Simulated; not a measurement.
# Zr2Pd6Ge6, a composed functional: a self-consistent calculation at fixed positions

Program: an electronic-structure code (development build), plane waves with its own PAW datasets. The cell is a known structure type with other elements put in, at an estimated volume. It was generated, and needn't be a real material.

## Input

Lengths are in Å, energies in eV and positions fractional. Keys for the starting density, mixing and convergence are left out.

```yaml
crystal:
  lattice:
    - [3.908658, 0.0, 0.0]
    - [1.954329, -7.971194, 0.0]
    - [0.0, 0.0, -7.216158]
  atoms:
    - { symbol: Zr, position: [0.01166, 0.97668, 0.75] }
    - { symbol: Zr, position: [0.98834, 0.02332, 0.25] }
    - { symbol: Pd, position: [0.17553, 0.64894, 0.44708] }
    - { symbol: Pd, position: [0.82447, 0.35106, 0.94708] }
    - { symbol: Pd, position: [0.82447, 0.35106, 0.55292] }
    - { symbol: Pd, position: [0.17553, 0.64894, 0.05292] }
    - { symbol: Pd, position: [0.66047, 0.67906, 0.75] }
    - { symbol: Pd, position: [0.33953, 0.32094, 0.25] }
    - { symbol: Ge, position: [0.42602, 0.14796, 0.96752] }
    - { symbol: Ge, position: [0.57398, 0.85204, 0.46752] }
    - { symbol: Ge, position: [0.57398, 0.85204, 0.03248] }
    - { symbol: Ge, position: [0.42602, 0.14796, 0.53248] }
    - { symbol: Ge, position: [0.26196, 0.47608, 0.75] }
    - { symbol: Ge, position: [0.73804, 0.52392, 0.25] }
kpoints:
  mp_grid: { grid: [5, 3, 3], shift: [0.0, 0.5, 0.0] }
magnetization:
  spin_polarized: false
scf:
  occupations: { method: fermi_dirac }
  lower_state_search: "off"
hamiltonian:
  pseudopotentials: { kind: paw }
  xc:
    exchange: { pbe: { weight: 1.0, kappa: 0.733, mu: 0.197 } }
    correlation: pbe
basis:
  ecutwfc: 420
```

## Result

- Free energy: -75773.1762 eV per cell, -5412.3697 eV per atom (its zero depends on the PAW datasets)
- Energy extrapolated to zero smearing: -75773.0995 eV per cell
- Valence electrons: 216
- k-points at the start of the run: 16
- Spin: not polarised

Electrons near each atom are the smooth valence density's integral over a sphere (radii in Å: Zr 1.40, Pd 1.40, Ge 1.40). The spheres may overlap, only waves up to 11 Å⁻¹ are summed, and the values aren't ionic charges.

| Atom | Electrons |
|---|---|
| Zr 1 | 9.97 |
| Zr 2 | 9.97 |
| Pd 3 | 17.46 |
| Pd 4 | 17.46 |
| Pd 5 | 17.46 |
| Pd 6 | 17.46 |
| Pd 7 | 17.55 |
| Pd 8 | 17.55 |
| Ge 9 | 13.32 |
| Ge 10 | 13.32 |
| Ge 11 | 13.32 |
| Ge 12 | 13.32 |
| Ge 13 | 13.18 |
| Ge 14 | 13.18 |

Long-wave Fourier components of the smooth valence density, as its integral over the cell times exp(-iG·r), in electrons:

| h k l | d, Å | Re | Im |
|---|---|---|---|
| 0 1 0 | 7.971 | -27.8 | 0.00 |
| 0 1 1 | 5.350 | -2.86 | 0.00 |
| 0 1 -1 | 5.350 | 2.86 | 0.00 |
| 0 2 0 | 3.986 | -10.6 | 0.00 |
| 1 0 0 | 3.796 | -15.6 | 0.00 |
| 1 1 0 | 3.796 | -15.6 | 0.00 |
| 0 0 2 | 3.608 | 18.7 | 0.00 |
| 0 2 1 | 3.489 | 2.05 | 0.00 |
| 0 2 -1 | 3.489 | -2.05 | 0.00 |
| 1 0 1 | 3.360 | -11.0 | 0.00 |
| 1 0 -1 | 3.360 | 11.0 | 0.00 |
| 1 1 1 | 3.360 | 11.0 | 0.00 |
| 1 1 -1 | 3.360 | -11.0 | 0.00 |
| 0 1 2 | 3.287 | 17.0 | 0.00 |

This state isn't known to be the ground state.
